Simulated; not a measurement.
# Ge4Ca2Be4, LDA with spin-orbit coupling: a self-consistent calculation at fixed positions

Program: an electronic-structure code (development build), plane waves with its own PAW datasets. The cell is strained, with displaced atoms. It was generated, and needn't be a real material.

## Input

Lengths are in Å, energies in eV and positions fractional. Keys for the starting density, mixing and convergence are left out.

```yaml
crystal:
  lattice:
    - [4.006705, 0.078762, 0.024352]
    - [0.078762, 4.071082, 0.006415]
    - [0.060093, 0.015831, 10.132011]
  atoms:
    - { symbol: Ge, position: [0.257641, 0.225322, 0.344555] }
    - { symbol: Ge, position: [0.759082, 0.72885, 0.612518] }
    - { symbol: Ca, position: [0.286368, 0.313936, 0.718989] }
    - { symbol: Ca, position: [0.752195, 0.755495, 0.228602] }
    - { symbol: Be, position: [0.242636, 0.215741, 0.096723] }
    - { symbol: Be, position: [0.732618, 0.779508, 0.884097] }
    - { symbol: Ge, position: [0.71389, 0.276019, 0.991786] }
    - { symbol: Ge, position: [0.237002, 0.801809, 0.003048] }
    - { symbol: Be, position: [0.723477, 0.314784, 0.478525] }
    - { symbol: Be, position: [0.249219, 0.712781, 0.487942] }
kpoints:
  mp_grid: { grid: [5, 5, 2], shift: [0.0, 0.0, 0.0] }
magnetization:
  noncollinear: true
  spin_orbit: true
scf:
  occupations: { method: fermi_dirac }
hamiltonian:
  pseudopotentials: { kind: paw_fr }
  xc: lda
basis:
  ecutwfc: 420
```

## Result

- Free energy: -20762.8200 eV per cell, -2076.2820 eV per atom (its zero depends on the PAW datasets)
- Energy extrapolated to zero smearing: -20762.7845 eV per cell
- Valence electrons: 84
- k-points at the start of the run: 26
- Spin: spinor wavefunctions, with every site's spin moment under 0.01 μB

Electrons near each atom are the smooth valence density's integral over a sphere (radii in Å: Ge 1.40, Ca 1.40, Be 1.31). The spheres may overlap, only waves up to 11 Å⁻¹ are summed, and the values aren't ionic charges.

| Atom | Electrons |
|---|---|
| Ge 1 | 13.03 |
| Ge 2 | 13.14 |
| Ca 3 | 8.49 |
| Ca 4 | 8.56 |
| Be 5 | 2.43 |
| Be 6 | 1.94 |
| Ge 7 | 13.20 |
| Ge 8 | 13.27 |
| Be 9 | 1.86 |
| Be 10 | 1.83 |

Long-wave Fourier components of the smooth valence density, as its integral over the cell times exp(-iG·r), in electrons:

| h k l | d, Å | Re | Im |
|---|---|---|---|
| 0 0 1 | 10.131 | 7.80 | -2.29 |
| 0 0 2 | 5.066 | 9.82 | -4.42 |
| 0 1 0 | 4.069 | -0.72 | 0.20 |
| 1 0 0 | 4.004 | -3.22 | -0.10 |
| 0 1 1 | 3.779 | -0.55 | -5.96 |
| 0 1 -1 | 3.772 | 7.18 | 4.58 |
| 1 0 1 | 3.739 | -6.41 | -1.34 |
| 1 0 -1 | 3.709 | 3.78 | 0.56 |
| 0 0 3 | 3.377 | 35.1 | 7.63 |
| 0 1 2 | 3.176 | 21.1 | 7.32 |
| 0 1 -2 | 3.168 | -16.3 | 0.96 |
| 1 0 2 | 3.160 | 15.7 | 3.51 |
| 1 0 -2 | 3.123 | -15.8 | 5.33 |
| 1 1 0 | 2.911 | -10.0 | -0.12 |

This state isn't known to be the ground state.
